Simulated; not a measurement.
# Ho3B3Au9, PBEsol: a self-consistent calculation at fixed positions

Program: an electronic-structure code (development build), plane waves with its own PAW datasets. The cell is a slab in vacuum. It was generated, and needn't be a real material.

## Input

Lengths are in Å, energies in eV and positions fractional. Keys for the starting density, mixing and convergence are left out.

```yaml
crystal:
  lattice:
    - [4.357129, 0.0, 0.0]
    - [0.146759, -4.318103, 0.0]
    - [0.0, 0.0, 25.956149]
  atoms:
    - { symbol: Ho, position: [0.98557, 0.986914, 0.037748] }
    - { symbol: Ho, position: [0.03241, 0.981003, 0.211592] }
    - { symbol: Ho, position: [0.070399, 0.961294, 0.384099] }
    - { symbol: B, position: [0.512673, 0.486647, 0.121933] }
    - { symbol: B, position: [0.534315, 0.485088, 0.295415] }
    - { symbol: B, position: [0.646285, 0.434959, 0.459638] }
    - { symbol: Au, position: [0.505662, 0.997379, 0.120459] }
    - { symbol: Au, position: [0.521821, 0.954048, 0.290272] }
    - { symbol: Au, position: [0.574301, 0.927295, 0.464489] }
    - { symbol: Au, position: [0.047622, 0.468961, 0.127719] }
    - { symbol: Au, position: [0.038364, 0.513142, 0.294463] }
    - { symbol: Au, position: [0.058284, 0.479789, 0.474329] }
    - { symbol: Au, position: [0.533237, 0.493212, 0.044746] }
    - { symbol: Au, position: [0.509864, 0.481464, 0.213104] }
    - { symbol: Au, position: [0.581009, 0.458624, 0.38354] }
kpoints:
  mp_grid: { grid: [4, 4, 1], shift: [0.5, 0.0, 0.0] }
magnetization:
  spin_polarized: false
scf:
  occupations: { method: fermi_dirac, width: 0.0244 }
  lower_state_search: "off"
hamiltonian:
  pseudopotentials: { kind: paw }
  xc: pbesol
basis:
  ecutwfc: 420
```

## Result

- Free energy: -151137.9988 eV per cell, -10075.8666 eV per atom (its zero depends on the PAW datasets)
- Energy extrapolated to zero smearing: -151137.7933 eV per cell
- Valence electrons: 243
- k-points at the start of the run: 8
- Spin: not polarised

Electrons near each atom are the smooth valence density's integral over a sphere (radii in Å: Ho 1.40, B 1.15, Au 1.40). The spheres may overlap, only waves up to 11 Å⁻¹ are summed, and the values aren't ionic charges.

| Atom | Electrons |
|---|---|
| Ho 1 | 18.93 |
| Ho 2 | 19.01 |
| Ho 3 | 18.96 |
| B 4 | 3.33 |
| B 5 | 3.22 |
| B 6 | 3.48 |
| Au 7 | 18.11 |
| Au 8 | 18.13 |
| Au 9 | 17.98 |
| Au 10 | 18.10 |
| Au 11 | 18.09 |
| Au 12 | 18.06 |
| Au 13 | 18.05 |
| Au 14 | 18.05 |
| Au 15 | 18.14 |

Long-wave Fourier components of the smooth valence density, as its integral over the cell times exp(-iG·r), in electrons:

| h k l | d, Å | Re | Im |
|---|---|---|---|
| 0 0 1 | 25.956 | -3.61 | -151 |
| 0 0 2 | 12.978 | 6.47 | -2.59 |
| 0 0 3 | 8.652 | -6.69 | -50.4 |
| 0 0 4 | 6.489 | 10.9 | -1.16 |
| 0 0 5 | 5.191 | -7.12 | -41.2 |
| 1 0 0 | 4.355 | -0.56 | 0.64 |
| 0 0 6 | 4.326 | -2.61 | -0.08 |
| 0 1 0 | 4.318 | -2.82 | 7.43 |
| 1 0 1 | 4.295 | -4.54 | 0.92 |
| 1 0 -1 | 4.295 | 2.81 | -3.57 |
| 0 1 1 | 4.260 | 8.88 | -4.85 |
| 0 1 -1 | 4.260 | -0.06 | -7.83 |
| 1 0 2 | 4.128 | -1.53 | 10.7 |
| 1 0 -2 | 4.128 | 6.25 | 8.01 |

This state isn't known to be the ground state.
